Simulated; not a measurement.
# VO6MnSr2, a composed functional: a self-consistent calculation at fixed positions

Program: an electronic-structure code (development build), plane waves with its own PAW datasets. The cell is a known structure type with other elements put in, at an estimated volume. It was generated, and needn't be a real material.

## Input

Lengths are in Å, energies in eV and positions fractional. Keys for the starting density, mixing and convergence are left out.

```yaml
crystal:
  lattice:
    - [0.0, 3.93144307, 3.93144307]
    - [3.93144307, 0.0, 3.93144307]
    - [3.93144307, 3.93144307, 0.0]
  atoms:
    - { symbol: V, position: [0.0, 0.0, 0.0] }
    - { symbol: O, position: [0.75, 0.25, 0.25] }
    - { symbol: O, position: [0.25, 0.75, 0.25] }
    - { symbol: O, position: [0.25, 0.75, 0.75] }
    - { symbol: O, position: [0.75, 0.25, 0.75] }
    - { symbol: O, position: [0.25, 0.25, 0.75] }
    - { symbol: O, position: [0.75, 0.75, 0.25] }
    - { symbol: Mn, position: [0.5, 0.5, 0.5] }
    - { symbol: Sr, position: [0.25, 0.25, 0.25] }
    - { symbol: Sr, position: [0.75, 0.75, 0.75] }
kpoints:
  mp_grid: { grid: [4, 4, 4], shift: [0.0, 0.0, 0.0] }
magnetization:
  spin_polarized: false
scf:
  occupations: { method: methfessel_paxton, width: 0.0804 }
  lower_state_search: "off"
hamiltonian:
  pseudopotentials: { kind: paw }
  xc:
    exchange: { pbe: { weight: 1.0, kappa: 1.242, mu: 0.2436 } }
    correlation: { pbe: { weight: 1.0, beta: 0.0339 } }
basis:
  ecutwfc: 420
```

## Result

- Free energy: -17450.1455 eV per cell, -1745.0145 eV per atom (its zero depends on the PAW datasets)
- Energy extrapolated to zero smearing: -17450.1470 eV per cell
- Valence electrons: 84
- k-points at the start of the run: 8
- Spin: not polarised

Electrons near each atom are the smooth valence density's integral over a sphere (radii in Å: V 1.40, O 0.95, Mn 1.40, Sr 1.40). The spheres may overlap, only waves up to 11 Å⁻¹ are summed, and the values aren't ionic charges.

| Atom | Electrons |
|---|---|
| V 1 | 13.02 |
| O 2 | 5.68 |
| O 3 | 5.68 |
| O 4 | 5.68 |
| O 5 | 5.68 |
| O 6 | 5.68 |
| O 7 | 5.68 |
| Mn 8 | 15.31 |
| Sr 9 | 8.03 |
| Sr 10 | 8.03 |

Long-wave Fourier components of the smooth valence density, as its integral over the cell times exp(-iG·r), in electrons:

| h k l | d, Å | Re | Im |
|---|---|---|---|
| 0 0 1 | 4.540 | -2.13 | 0.00 |
| 0 1 0 | 4.540 | -2.13 | 0.00 |
| 1 0 0 | 4.540 | -2.13 | 0.00 |
| 1 1 1 | 4.540 | -2.13 | 0.00 |
| 0 1 1 | 3.931 | 19.4 | 0.00 |
| 1 0 1 | 3.931 | 19.4 | 0.00 |
| 1 1 0 | 3.931 | 19.4 | 0.00 |
| 0 1 -1 | 2.780 | 17.3 | 0.00 |
| 1 0 -1 | 2.780 | 17.3 | 0.00 |
| 1 1 2 | 2.780 | 17.3 | 0.00 |
| 1 2 1 | 2.780 | 17.3 | 0.00 |
| 1 -1 0 | 2.780 | 17.3 | 0.00 |
| 2 1 1 | 2.780 | 17.3 | 0.00 |
| 0 1 2 | 2.371 | -1.99 | 0.00 |

This state isn't known to be the ground state.
